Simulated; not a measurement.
# EuCl2, PBEsol +U: a self-consistent calculation at fixed positions

Program: an electronic-structure code (development build), plane waves with its own PAW datasets. The cell is a known structure type with other elements put in, at an estimated volume. It was generated, and needn't be a real material.

## Input

Lengths are in Å, energies in eV and positions fractional. Keys for the starting density, mixing and convergence are left out.

```yaml
crystal:
  lattice:
    - [0.0, 3.50064389, 3.50064389]
    - [3.50064389, 0.0, 3.50064389]
    - [3.50064389, 3.50064389, 0.0]
  atoms:
    - { symbol: Eu, position: [0.0, 0.0, 0.0], spin: 7.0 }
    - { symbol: Cl, position: [0.25, 0.25, 0.25] }
    - { symbol: Cl, position: [0.75, 0.75, 0.75] }
kpoints:
  mp_grid: { grid: [5, 5, 5], shift: [0.0, 0.0, 0.0] }
magnetization:
  spin_polarized: true
scf:
  occupations: { method: fermi_dirac }
hamiltonian:
  pseudopotentials: { kind: paw }
  xc: pbesol
  hubbard:
    projectors: all-electron-ortho-atomic
    sites: [{ species: Eu, l: f, u_eff: 4.98 }]
basis:
  ecutwfc: 420
```

## Result

- Free energy: -10793.0680 eV per cell, -3597.6893 eV per atom (its zero depends on the PAW datasets)
- Energy extrapolated to zero smearing: -10793.0680 eV per cell
- Valence electrons: 31
- k-points at the start of the run: 10
- Spin: collinear
- Total spin moment of the cell: about 7.0 μB

Electrons near each atom are the smooth valence density's integral over a sphere (radii in Å: Eu 1.40, Cl 1.28). The spheres may overlap, only waves up to 11 Å⁻¹ are summed, and the values aren't ionic charges. The spin moments are the program's own, from other spheres that don't overlap.

| Atom | Electrons | Spin moment, μB |
|---|---|---|
| Eu 1 | 14.77 | 6.90 |
| Cl 2 | 6.23 | -0.02 |
| Cl 3 | 6.23 | -0.02 |

Eigenvalues of the Hubbard occupation matrices (spin up; spin down):

- Eu 1 4f: 1.00 1.00 1.00 1.00 1.00 1.00 1.00; 0.00 0.00 0.00 0.00 0.00 0.00 0.00

Long-wave Fourier components of the smooth valence density, as the integral over the cell of the density times exp(-iG·r), in electrons:

| h k l | d, Å | Re | Im |
|---|---|---|---|
| 0 0 1 | 4.042 | 12.0 | 0.00 |
| 0 1 0 | 4.042 | 12.0 | 0.00 |
| 1 0 0 | 4.042 | 12.0 | 0.00 |
| 1 1 1 | 4.042 | 12.0 | 0.00 |
| 0 1 1 | 3.501 | 2.46 | 0.00 |
| 1 0 1 | 3.501 | 2.46 | 0.00 |
| 1 1 0 | 3.501 | 2.46 | 0.00 |
| 0 1 -1 | 2.475 | 13.2 | 0.00 |
| 1 0 -1 | 2.475 | 13.2 | 0.00 |
| 1 1 2 | 2.475 | 13.2 | 0.00 |
| 1 2 1 | 2.475 | 13.2 | 0.00 |
| 1 -1 0 | 2.475 | 13.2 | 0.00 |
| 2 1 1 | 2.475 | 13.2 | 0.00 |
| 0 1 2 | 2.111 | 6.62 | 0.00 |

This state isn't known to be the ground state.
